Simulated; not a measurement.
# PdRhF6, r2SCAN with spin-orbit coupling: a self-consistent calculation at fixed positions

Program: an electronic-structure code (development build), plane waves with its own PAW datasets. The cell is a known structure type with other elements put in, then strained and with its atoms displaced. It was generated, and needn't be a real material.

## Input

Lengths are in Å, energies in eV and positions fractional. Keys for the starting density, mixing and convergence are left out.

```yaml
crystal:
  lattice:
    - [4.836531, 0.00021, -0.014282]
    - [-2.418083, 4.280815, 0.042809]
    - [-0.013649, -2.814932, 4.654578]
  atoms:
    - { symbol: Pd, position: [0.998658, 0.996086, 0.998429], spin: 1, spin_axis: [-0.00251, -0.51749, 0.85569] }
    - { symbol: Rh, position: [0.499372, 0.996887, 0.489819], spin: 1, spin_axis: [-0.00251, -0.51749, 0.85569] }
    - { symbol: F, position: [0.302008, 0.187421, 0.756654] }
    - { symbol: F, position: [0.567111, 0.84531, 0.730615] }
    - { symbol: F, position: [0.887141, 0.454087, 0.731548] }
    - { symbol: F, position: [0.719647, 0.835223, 0.25954] }
    - { symbol: F, position: [0.431082, 0.140567, 0.26023] }
    - { symbol: F, position: [0.132577, 0.552335, 0.271243] }
kpoints:
  mp_grid: { grid: [5, 5, 4], shift: [0.5, 0.0, 0.0] }
magnetization:
  noncollinear: true
  spin_orbit: true
scf:
  occupations: { method: cold, width: 0.0261 }
hamiltonian:
  pseudopotentials: { kind: paw_fr }
  xc: r2scan
basis:
  ecutwfc: 500
```

## Result

- Free energy: -18240.0021 eV per cell, -2280.0003 eV per atom (its zero depends on the PAW datasets)
- Energy extrapolated to zero smearing: -18240.0020 eV per cell
- Valence electrons: 77
- k-points at the start of the run: 100
- Spin: spinor wavefunctions
- Total spin moment of the cell: about (0.0, -0.5, 0.9) μB

Electrons near each atom are the smooth valence density's integral over a sphere (radii in Å: Pd 1.40, Rh 1.40, F 0.96). The spheres may overlap, only waves up to 11 Å⁻¹ are summed, and the values aren't ionic charges. The spin moments are the program's own, under a smooth weight round each atom that overlaps its neighbours', so an atom can show some of a neighbour's spin and they needn't add up to the total.

| Atom | Electrons | Spin moment (x, y, z), μB |
|---|---|---|
| Pd 1 | 16.94 | -0.01, -0.65, 1.07 |
| Rh 2 | 17.93 | -0.01, 0.23, -0.36 |
| F 3 | 6.76 | 0.00, -0.04, 0.07 |
| F 4 | 6.77 | 0.00, 0.00, 0.01 |
| F 5 | 6.76 | 0.00, -0.01, 0.01 |
| F 6 | 6.81 | 0.00, -0.04, 0.07 |
| F 7 | 6.82 | -0.01, 0.02, -0.02 |
| F 8 | 6.81 | 0.00, 0.01, -0.02 |

Long-wave Fourier components of the smooth valence density, as its integral over the cell times exp(-iG·r), in electrons:

| h k l | d, Å | Re | Im |
|---|---|---|---|
| 0 0 1 | 4.678 | -1.74 | -0.67 |
| 0 1 -1 | 4.075 | -3.10 | 1.15 |
| 1 -1 0 | 4.048 | -3.23 | 0.57 |
| 1 0 0 | 4.037 | -4.38 | -0.33 |
| 0 1 0 | 3.682 | 26.1 | 0.72 |
| 1 0 -1 | 3.606 | 26.1 | -1.03 |
| 1 -1 1 | 3.590 | 27.6 | -0.11 |
| 1 -1 -1 | 2.713 | 20.0 | -1.98 |
| 1 0 1 | 2.700 | 18.6 | 0.12 |
| 0 1 -2 | 2.692 | 18.2 | -1.05 |
| 1 1 -1 | 2.458 | 4.87 | 0.54 |
| 1 -2 1 | 2.458 | 4.25 | 0.38 |
| 2 -1 0 | 2.418 | 5.01 | 0.73 |
| 0 1 1 | 2.365 | 5.20 | -2.09 |

This state isn't known to be the ground state.
